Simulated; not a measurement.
# C4Pt2Rb3, r2SCAN: a self-consistent calculation at fixed positions

Program: an electronic-structure code (development build), plane waves with its own PAW datasets. The cell is a crystal's, with a point defect. It was generated, and needn't be a real material.

## Input

Lengths are in Å, energies in eV and positions fractional. Keys for the starting density, mixing and convergence are left out.

```yaml
crystal:
  lattice:
    - [5.280886, -0.052874, -0.044488]
    - [-2.729526, 4.623202, 5.140015]
    - [2.64294, -4.629842, 5.101437]
  atoms:
    - { symbol: C, position: [0.008059, 0.191811, 0.189282] }
    - { symbol: C, position: [0.002173, 0.687391, 0.687632] }
    - { symbol: C, position: [0.002249, 0.308187, 0.311811] }
    - { symbol: C, position: [0.004394, 0.808902, 0.809733] }
    - { symbol: Pt, position: [0.001312, 0.002024, 0.999683] }
    - { symbol: Pt, position: [0.001637, 0.500051, 0.49844] }
    - { symbol: Rb, position: [0.340914, 0.473747, 0.802536] }
    - { symbol: Rb, position: [0.66666, 0.526562, 0.200487] }
    - { symbol: Rb, position: [0.659277, 0.027258, 0.697922] }
kpoints:
  mp_grid: { grid: [4, 3, 3], shift: [0.0, 0.5, 0.0] }
magnetization:
  spin_polarized: false
scf:
  occupations: { method: fermi_dirac }
  lower_state_search: "off"
hamiltonian:
  pseudopotentials: { kind: paw }
  xc: r2scan
basis:
  ecutwfc: 500
```

## Result

- Free energy: -35913.3772 eV per cell, -3990.3752 eV per atom (its zero depends on the PAW datasets)
- Energy extrapolated to zero smearing: -35913.2895 eV per cell
- Valence electrons: 79
- k-points at the start of the run: 19
- Spin: not polarised

Electrons near each atom are the smooth valence density's integral over a sphere (radii in Å: C 1.06, Pt 1.40, Rb 1.40). The spheres may overlap, only waves up to 11 Å⁻¹ are summed, and the values aren't ionic charges.

| Atom | Electrons |
|---|---|
| C 1 | 4.43 |
| C 2 | 4.42 |
| C 3 | 4.47 |
| C 4 | 4.39 |
| Pt 5 | 17.28 |
| Pt 6 | 17.37 |
| Rb 7 | 7.48 |
| Rb 8 | 7.48 |
| Rb 9 | 7.48 |

Long-wave Fourier components of the smooth valence density, as its integral over the cell times exp(-iG·r), in electrons:

| h k l | d, Å | Re | Im |
|---|---|---|---|
| 0 0 1 | 6.848 | 2.19 | 6.84 |
| 0 1 0 | 6.838 | -7.31 | -1.52 |
| 0 1 1 | 5.120 | 17.4 | 6.40 |
| 1 -1 0 | 4.725 | 3.90 | 4.57 |
| 1 0 1 | 4.661 | 3.94 | -5.21 |
| 1 -1 1 | 4.619 | 32.6 | -5.48 |
| 0 1 -1 | 4.599 | 33.1 | -5.75 |
| 1 0 0 | 4.540 | 31.9 | 4.66 |
| 1 -2 0 | 3.454 | 5.12 | 3.52 |
| 0 0 2 | 3.424 | 4.91 | -2.53 |
| 1 -1 -1 | 3.423 | 30.1 | 1.84 |
| 0 2 0 | 3.419 | 30.3 | -2.02 |
| 1 0 2 | 3.406 | 30.1 | -1.76 |
| 1 1 1 | 3.371 | 5.38 | -2.99 |

This state isn't known to be the ground state.
